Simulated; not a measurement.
# La2NiO4, r2SCAN: a self-consistent calculation at fixed positions

Program: an electronic-structure code (development build), plane waves with its own PAW datasets. The cell matches entry 1533571 of the Crystallography Open Database, at 1.034 times its volume per atom.

## Input

Lengths are in Å, energies in eV and positions fractional. Keys for the starting density, mixing and convergence are left out.

```yaml
crystal:
  lattice:
    - [-1.96385842, 1.96385842, 6.4477229]
    - [1.96385842, -1.96385842, 6.4477229]
    - [1.96385842, 1.96385842, -6.4477229]
  atoms:
    - { symbol: La, position: [0.3618, 0.3618, 0.0] }
    - { symbol: La, position: [0.6382, 0.6382, 0.0] }
    - { symbol: Ni, position: [0.0, 0.0, 0.0] }
    - { symbol: O, position: [0.5, 0.0, 0.5] }
    - { symbol: O, position: [0.0, 0.5, 0.5] }
    - { symbol: O, position: [0.175, 0.175, 0.0] }
    - { symbol: O, position: [0.825, 0.825, 0.0] }
kpoints:
  mp_grid: { grid: [5, 5, 6], shift: [0.0, 0.0, 0.5] }
magnetization:
  spin_polarized: true
scf:
  occupations: { method: fermi_dirac, width: 0.0252 }
hamiltonian:
  pseudopotentials: { kind: paw }
  xc: r2scan
basis:
  ecutwfc: 500
```

## Result

- Free energy: -20658.9496 eV per cell, -2951.2785 eV per atom (its zero depends on the PAW datasets)
- Energy extrapolated to zero smearing: -20658.9496 eV per cell
- Valence electrons: 64
- k-points at the start of the run: 45
- Spin: collinear
- Total spin moment of the cell: about 2.0 μB

Electrons near each atom are the smooth valence density's integral over a sphere (radii in Å: La 1.40, Ni 1.38, O 0.95). The spheres may overlap, only waves up to 11 Å⁻¹ are summed, and the values aren't ionic charges. The spin moments are the program's own, from other spheres that don't overlap.

| Atom | Electrons | Spin moment, μB |
|---|---|---|
| La 1 | 8.11 | 0.00 |
| La 2 | 8.11 | 0.00 |
| Ni 3 | 17.98 | 1.61 |
| O 4 | 5.76 | 0.09 |
| O 5 | 5.76 | 0.09 |
| O 6 | 5.62 | 0.06 |
| O 7 | 5.62 | 0.06 |

Long-wave Fourier components of the smooth valence density, as its integral over the cell times exp(-iG·r), in electrons:

| h k l | d, Å | Re | Im |
|---|---|---|---|
| 1 1 -1 | 6.448 | 18.7 | 0.00 |
| 0 1 0 | 3.757 | 12.3 | 0.00 |
| 0 1 -1 | 3.757 | 12.3 | 0.00 |
| 1 0 0 | 3.757 | 12.3 | 0.00 |
| 1 0 -1 | 3.757 | 12.3 | 0.00 |
| 2 2 -2 | 3.224 | 12.1 | 0.00 |
| 2 1 -2 | 2.900 | 10.9 | 0.00 |
| 1 2 -2 | 2.900 | 10.9 | 0.00 |
| 1 2 -1 | 2.900 | 10.9 | 0.00 |
| 2 1 -1 | 2.900 | 10.9 | 0.00 |
| 0 0 1 | 2.777 | 20.0 | 0.00 |
| 1 -1 0 | 2.777 | 20.0 | 0.00 |
| 2 0 -1 | 2.551 | -1.46 | 0.00 |
| 0 2 -1 | 2.551 | -1.46 | 0.00 |

This state isn't known to be the ground state.
